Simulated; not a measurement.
# Mo2Ta2N2, PBE: a self-consistent calculation at fixed positions

Program: an electronic-structure code (development build), plane waves with its own PAW datasets. The cell is strained, with displaced atoms. It was generated, and needn't be a real material.

## Input

Lengths are in Å, energies in eV and positions fractional. Keys for the starting density, mixing and convergence are left out.

```yaml
crystal:
  lattice:
    - [3.234032, -0.048514, -0.060749]
    - [-0.048514, 3.057579, 0.010005]
    - [-0.153796, 0.025328, 7.737754]
  atoms:
    - { symbol: Mo, position: [0.04277, 0.518994, 0.897977] }
    - { symbol: Mo, position: [0.549755, 0.042126, 0.122097] }
    - { symbol: Ta, position: [0.015953, 0.552812, 0.312694] }
    - { symbol: Ta, position: [0.52506, 0.100356, 0.63462] }
    - { symbol: "N", position: [0.060055, 0.512183, 0.621916] }
    - { symbol: "N", position: [0.466765, 0.054689, 0.371395] }
kpoints:
  mp_grid: { grid: [6, 6, 3], shift: [0.5, 0.0, 0.0] }
magnetization:
  spin_polarized: false
scf:
  occupations: { method: methfessel_paxton, width: 0.0238 }
  lower_state_search: "off"
hamiltonian:
  pseudopotentials: { kind: paw }
  xc: pbe
total_charge: 1
basis:
  ecutwfc: 420
```

## Result

- Free energy: -30566.6874 eV per cell, -5094.4479 eV per atom (its zero depends on the PAW datasets)
- Energy extrapolated to zero smearing: -30566.6874 eV per cell
- Valence electrons: 63
- k-points at the start of the run: 54
- Spin: not polarised

Electrons near each atom are the smooth valence density's integral over a sphere (radii in Å: Mo 1.40, Ta 1.40, N 1.02). The spheres may overlap, only waves up to 11 Å⁻¹ are summed, and the values aren't ionic charges.

| Atom | Electrons |
|---|---|
| Mo 1 | 12.54 |
| Mo 2 | 13.10 |
| Ta 3 | 11.48 |
| Ta 4 | 11.46 |
| N 5 | 5.05 |
| N 6 | 5.17 |

Long-wave Fourier components of the smooth valence density, as its integral over the cell times exp(-iG·r), in electrons:

| h k l | d, Å | Re | Im |
|---|---|---|---|
| 0 0 1 | 7.733 | 0.65 | -3.38 |
| 0 0 2 | 3.867 | -3.88 | -2.83 |
| 1 0 0 | 3.231 | -0.05 | -1.31 |
| 0 1 0 | 3.057 | -1.32 | -3.82 |
| 1 0 -1 | 3.023 | 0.60 | -2.10 |
| 1 0 1 | 2.941 | 4.22 | 4.24 |
| 0 1 1 | 2.848 | 0.27 | -2.97 |
| 0 1 -1 | 2.837 | -3.34 | 6.06 |
| 0 0 3 | 2.578 | 6.68 | 6.60 |
| 1 0 -2 | 2.528 | -5.58 | -15.1 |
| 1 0 2 | 2.434 | 2.78 | 13.8 |
| 0 1 2 | 2.405 | -3.94 | -13.5 |
| 0 1 -2 | 2.391 | 6.02 | 12.2 |
| 1 -1 0 | 2.255 | -23.2 | -2.54 |

This state isn't known to be the ground state.
